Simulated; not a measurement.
# Li4Pt2Ge2Se8, r2SCAN: a self-consistent calculation at fixed positions

Program: an electronic-structure code (development build), plane waves with its own PAW datasets. The cell is a known structure type with other elements put in, at an estimated volume. It was generated, and needn't be a real material.

## Input

Lengths are in Å, energies in eV and positions fractional. Keys for the starting density, mixing and convergence are left out.

```yaml
crystal:
  lattice:
    - [6.639428, 0.0, 0.0]
    - [0.0, 6.982583, 0.0]
    - [-0.007211, 0.0, 8.266906]
  atoms:
    - { symbol: Li, position: [0.375, 0.159, 0.358] }
    - { symbol: Li, position: [0.875, 0.841, 0.858] }
    - { symbol: Li, position: [0.371, 0.6693, 0.092] }
    - { symbol: Li, position: [0.871, 0.3307, 0.592] }
    - { symbol: Pt, position: [0.36664, 0.67509, 0.61002] }
    - { symbol: Pt, position: [0.86664, 0.32491, 0.11002] }
    - { symbol: Ge, position: [0.86643, 0.82667, 0.35889] }
    - { symbol: Ge, position: [0.36643, 0.17333, 0.85889] }
    - { symbol: Se, position: [0.48956, 0.8181, 0.36109] }
    - { symbol: Se, position: [0.98956, 0.1819, 0.86109] }
    - { symbol: Se, position: [0.48933, 0.343, 0.61073] }
    - { symbol: Se, position: [0.98933, 0.657, 0.11073] }
    - { symbol: Se, position: [0.48955, 0.83501, 0.8544] }
    - { symbol: Se, position: [0.98955, 0.16499, 0.3544] }
    - { symbol: Se, position: [0.997, 0.67102, 0.60871] }
    - { symbol: Se, position: [0.497, 0.32898, 0.10871] }
kpoints:
  mp_grid: { grid: [3, 3, 2], shift: [0.0, 0.0, 0.5] }
magnetization:
  spin_polarized: false
scf:
  occupations: { method: fermi_dirac, width: 0.0222 }
  lower_state_search: "off"
hamiltonian:
  pseudopotentials: { kind: paw }
  xc: r2scan
basis:
  ecutwfc: 500
```

## Result

- Free energy: -78333.1736 eV per cell, -4895.8233 eV per atom (its zero depends on the PAW datasets)
- Energy extrapolated to zero smearing: -78333.1588 eV per cell
- Valence electrons: 204
- k-points at the start of the run: 6
- Spin: not polarised

Electrons near each atom are the smooth valence density's integral over a sphere (radii in Å: Li 1.40, Pt 1.40, Ge 1.40, Se 1.40). The spheres may overlap, only waves up to 11 Å⁻¹ are summed, and the values aren't ionic charges.

| Atom | Electrons |
|---|---|
| Li 1 | 2.79 |
| Li 2 | 2.79 |
| Li 3 | 2.85 |
| Li 4 | 2.85 |
| Pt 5 | 17.02 |
| Pt 6 | 17.02 |
| Ge 7 | 12.82 |
| Ge 8 | 12.82 |
| Se 9 | 15.11 |
| Se 10 | 15.11 |
| Se 11 | 15.06 |
| Se 12 | 15.06 |
| Se 13 | 15.09 |
| Se 14 | 15.09 |
| Se 15 | 15.07 |
| Se 16 | 15.07 |

Long-wave Fourier components of the smooth valence density, as its integral over the cell times exp(-iG·r), in electrons:

| h k l | d, Å | Re | Im |
|---|---|---|---|
| 0 1 0 | 6.983 | -5.67 | 0.00 |
| 0 1 1 | 5.334 | -1.66 | -31.0 |
| 0 1 -1 | 5.334 | 1.66 | -31.0 |
| 1 0 -1 | 5.179 | -19.0 | 27.9 |
| 1 0 1 | 5.174 | 29.7 | -15.4 |
| 1 1 0 | 4.811 | 5.25 | -5.14 |
| 1 -1 0 | 4.811 | -5.25 | 5.14 |
| 1 1 -1 | 4.160 | -10.2 | -9.89 |
| 1 -1 -1 | 4.160 | -10.2 | -9.89 |
| 1 1 1 | 4.157 | -11.6 | -10.6 |
| 1 -1 1 | 4.157 | -11.6 | -10.6 |
| 0 0 2 | 4.133 | 0.20 | -5.13 |
| 0 1 2 | 3.557 | -14.8 | 70.3 |
| 0 1 -2 | 3.557 | -14.8 | -70.3 |

This state isn't known to be the ground state.
